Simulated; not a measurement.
# Nd2Co10, PBE +U: a self-consistent calculation at fixed positions

Program: an electronic-structure code (development build), plane waves with its own PAW datasets. The cell matches entry 1523965 of the Crystallography Open Database, at 1.029 times its volume per atom.

## Input

Lengths are in Å, energies in eV and positions fractional. Keys for the starting density, mixing and convergence are left out.

```yaml
crystal:
  lattice:
    - [5.07346862, 0.0, 0.0]
    - [-2.53673431, 4.39374899, 0.0]
    - [0.0, 0.0, 8.01499021]
  atoms:
    - { symbol: Nd, position: [0.0, 0.0, 0.0], spin: 3.0 }
    - { symbol: Nd, position: [0.0, 0.0, 0.5], spin: 3.0 }
    - { symbol: Co, position: [0.5, 0.0, 0.25], spin: 3.0 }
    - { symbol: Co, position: [0.5, 0.0, 0.75], spin: 3.0 }
    - { symbol: Co, position: [0.5, 0.5, 0.25], spin: 3.0 }
    - { symbol: Co, position: [0.5, 0.5, 0.75], spin: 3.0 }
    - { symbol: Co, position: [0.0, 0.5, 0.25], spin: 3.0 }
    - { symbol: Co, position: [0.0, 0.5, 0.75], spin: 3.0 }
    - { symbol: Co, position: [0.3333, 0.6667, 0.0], spin: 3.0 }
    - { symbol: Co, position: [0.3333, 0.6667, 0.5], spin: 3.0 }
    - { symbol: Co, position: [0.6666, 0.3333, 0.0], spin: 3.0 }
    - { symbol: Co, position: [0.6666, 0.3333, 0.5], spin: 3.0 }
kpoints:
  mp_grid: { grid: [4, 4, 3], shift: [0.0, 0.0, 0.5] }
magnetization:
  spin_polarized: true
scf:
  occupations: { method: fermi_dirac }
hamiltonian:
  pseudopotentials: { kind: paw }
  xc: pbe
  hubbard:
    projectors: atomic
    sites:
      - { species: Co, l: d, u: 2.87, j: 0.9 }
      - { species: Nd, l: f, u: 5.58, j: 0.53 }
basis:
  ecutwfc: 420
```

## Result

- Free energy: -65912.8601 eV per cell, -5492.7383 eV per atom (its zero depends on the PAW datasets)
- Energy extrapolated to zero smearing: -65912.7659 eV per cell
- Valence electrons: 198
- k-points at the start of the run: 26 (the crystal's symmetry wasn't imposed)
- Spin: collinear
- Total spin moment of the cell: about 9.2 μB

Electrons near each atom are the smooth valence density's integral over a sphere (radii in Å: Nd 1.40, Co 1.39). The spheres may overlap, only waves up to 11 Å⁻¹ are summed, and the values aren't ionic charges. The spin moments are the program's own, from other spheres that don't overlap.

| Atom | Electrons | Spin moment, μB |
|---|---|---|
| Nd 1 | 11.56 | -3.18 |
| Nd 2 | 11.56 | -3.18 |
| Co 3 | 16.80 | 1.68 |
| Co 4 | 16.81 | 1.68 |
| Co 5 | 16.80 | 1.69 |
| Co 6 | 16.80 | 1.68 |
| Co 7 | 16.76 | 1.74 |
| Co 8 | 16.75 | 1.75 |
| Co 9 | 16.82 | 1.64 |
| Co 10 | 16.79 | 1.67 |
| Co 11 | 16.79 | 1.67 |
| Co 12 | 16.82 | 1.64 |

Long-wave Fourier components of the smooth valence density, as its integral over the cell times exp(-iG·r), in electrons:

| h k l | d, Å | Re | Im |
|---|---|---|---|
| 1 0 0 | 4.394 | -39.7 | -0.01 |
| 1 -1 0 | 4.394 | -39.6 | -0.01 |
| 0 1 0 | 4.394 | -39.6 | 0.00 |
| 0 0 2 | 4.008 | -10.7 | 0.00 |
| 1 -1 1 | 3.853 | 0.00 | 0.05 |
| 1 -1 -1 | 3.853 | 0.00 | 0.03 |
| 1 0 2 | 2.961 | 12.9 | -0.01 |
| 1 0 -2 | 2.961 | 12.9 | -0.01 |
| 1 -1 2 | 2.961 | 12.7 | -0.01 |
| 1 -1 -2 | 2.961 | 12.8 | -0.01 |
| 0 1 2 | 2.961 | 12.7 | 0.00 |
| 0 1 -2 | 2.961 | 12.8 | 0.00 |
| 2 -1 0 | 2.537 | 32.9 | 0.03 |
| 1 1 0 | 2.537 | 32.9 | 0.01 |

This state isn't known to be the ground state. An open f shell has many self-consistent states, and a run often ends in a higher one.
